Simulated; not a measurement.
# Re2Ga2Si2, a composed functional: a self-consistent calculation at fixed positions

Program: an electronic-structure code (development build), plane waves with its own PAW datasets. The cell is strained, with displaced atoms. It was generated, and needn't be a real material.

## Input

Lengths are in Å, energies in eV and positions fractional. Keys for the starting density, mixing and convergence are left out.

```yaml
crystal:
  lattice:
    - [3.241034, -0.009433, -0.007119]
    - [-0.009433, 3.220762, 0.003903]
    - [-0.017951, 0.009841, 8.119957]
  atoms:
    - { symbol: Re, position: [0.732466, 0.731263, 0.730704], spin: 2.0 }
    - { symbol: Re, position: [0.231912, 0.224736, 0.271862], spin: 2.0 }
    - { symbol: Ga, position: [0.248753, 0.258032, 0.914344] }
    - { symbol: Ga, position: [0.722646, 0.748353, 0.079397] }
    - { symbol: Si, position: [0.777977, 0.737218, 0.40336] }
    - { symbol: Si, position: [0.256918, 0.230152, 0.565099] }
kpoints:
  mp_grid: { grid: [3, 3, 1], shift: [0, 0, 0] }
magnetization:
  spin_polarized: true
scf:
  occupations: { method: gaussian, width: 0.1245 }
hamiltonian:
  pseudopotentials: { kind: paw }
  xc:
    exchange: hjs_pbesol
    correlation: pbesol
    exx: { coeff: 0.202, omega: 0.219 }
basis:
  ecutwfc: 420
```

## Result

The hybrid ran on the mesh above. Its free energy and density were then corrected to a 6×6×3 mesh, by adding the change that a PBEsol run showed between the two meshes.

- Free energy: -30288.8830 eV per cell, -5048.1472 eV per atom (its zero depends on the PAW datasets)
- Valence electrons: 64
- k-points at the start of the run: 5
- Spin: collinear, with every site's spin moment under 0.01 μB

Electrons near each atom are the smooth valence density's integral over a sphere (radii in Å: Re 1.40, Ga 1.40, Si 1.40). The spheres may overlap, only waves up to 11 Å⁻¹ are summed, and the values aren't ionic charges.

| Atom | Electrons |
|---|---|
| Re 1 | 13.74 |
| Re 2 | 13.99 |
| Ga 3 | 12.37 |
| Ga 4 | 12.36 |
| Si 5 | 3.99 |
| Si 6 | 3.84 |

Long-wave Fourier components of the smooth valence density, as its integral over the cell times exp(-iG·r), in electrons:

| h k l | d, Å | Re | Im |
|---|---|---|---|
| 0 0 1 | 8.120 | 11.8 | -0.10 |
| 0 0 2 | 4.060 | -7.92 | 1.20 |
| 1 0 0 | 3.241 | -1.33 | -0.19 |
| 0 1 0 | 3.221 | -0.14 | 0.04 |
| 1 0 -1 | 3.015 | 4.92 | 1.55 |
| 1 0 1 | 3.006 | -7.79 | -0.91 |
| 0 1 1 | 2.996 | -6.79 | -1.95 |
| 0 1 -1 | 2.991 | 5.57 | 2.78 |
| 0 0 3 | 2.707 | 5.81 | -0.16 |
| 1 0 -2 | 2.538 | -17.3 | -1.51 |
| 1 0 2 | 2.527 | 15.8 | 2.03 |
| 0 1 2 | 2.526 | 16.1 | 0.40 |
| 0 1 -2 | 2.520 | -17.1 | 0.21 |
| 1 -1 0 | 2.291 | 27.3 | 1.24 |

This state isn't known to be the ground state.
